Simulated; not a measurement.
# YbIr2Ru3, a composed functional: a self-consistent calculation at fixed positions

Program: an electronic-structure code (development build), plane waves with its own PAW datasets. The cell is a known structure type with other elements put in, then strained and with its atoms displaced. It was generated, and needn't be a real material.

## Input

Lengths are in Å, energies in eV and positions fractional. Keys for the starting density, mixing and convergence are left out.

```yaml
crystal:
  lattice:
    - [2.855596, 5.318475, -0.037153]
    - [-2.989314, 5.395677, -0.139615]
    - [0.056416, -0.056193, 3.209622]
  atoms:
    - { symbol: Yb, position: [0.016163, 0.976215, 0.99402] }
    - { symbol: Ir, position: [0.333176, 0.334751, 0.99993] }
    - { symbol: Ir, position: [0.659072, 0.667956, 0.000457] }
    - { symbol: Ru, position: [0.500843, 0.505472, 0.511321] }
    - { symbol: Ru, position: [0.500354, 0.002361, 0.494335] }
    - { symbol: Ru, position: [0.005077, 0.4995, 0.493086] }
kpoints:
  mp_grid: { grid: [2, 2, 4], shift: [0, 0, 0] }
magnetization:
  spin_polarized: false
scf:
  occupations: { method: fermi_dirac }
hamiltonian:
  pseudopotentials: { kind: paw }
  xc:
    exchange: pbe
    correlation: pbe
    exx: { coeff: 0.122, omega: 0.25 }
basis:
  ecutwfc: 420
```

## Result

The hybrid ran on the mesh above. Its free energy and density were then corrected to a 4×4×6 mesh, by adding the change that a PBE run showed between the two meshes.

- Free energy: -55299.3623 eV per cell, -9216.5604 eV per atom (its zero depends on the PAW datasets)
- Valence electrons: 106
- k-points at the start of the run: 12
- Spin: not polarised

Electrons near each atom are the smooth valence density's integral over a sphere (radii in Å: Yb 1.40, Ir 1.40, Ru 1.40). The spheres may overlap, only waves up to 11 Å⁻¹ are summed, and the values aren't ionic charges.

| Atom | Electrons |
|---|---|
| Yb 1 | 22.04 |
| Ir 2 | 16.87 |
| Ir 3 | 16.86 |
| Ru 4 | 15.71 |
| Ru 5 | 15.80 |
| Ru 6 | 15.85 |

Long-wave Fourier components of the smooth valence density, as its integral over the cell times exp(-iG·r), in electrons:

| h k l | d, Å | Re | Im |
|---|---|---|---|
| 1 1 0 | 5.353 | -6.29 | 0.87 |
| 0 1 0 | 5.182 | -6.96 | 3.43 |
| 1 0 0 | 5.075 | -7.31 | -2.77 |
| 0 0 1 | 3.207 | 7.63 | 0.54 |
| 1 2 0 | 3.080 | 26.8 | 4.25 |
| 2 1 0 | 3.012 | 26.6 | 0.76 |
| 1 -1 0 | 2.920 | 25.5 | -2.90 |
| 1 1 -1 | 2.792 | 15.9 | -1.41 |
| 0 1 -1 | 2.786 | 15.4 | 2.25 |
| 1 0 1 | 2.728 | 14.9 | -1.69 |
| 1 1 1 | 2.712 | 15.6 | 2.45 |
| 1 0 -1 | 2.694 | 14.7 | -1.47 |
| 2 2 0 | 2.677 | 31.5 | -0.31 |
| 0 1 1 | 2.672 | 14.8 | 2.24 |

This state isn't known to be the ground state.
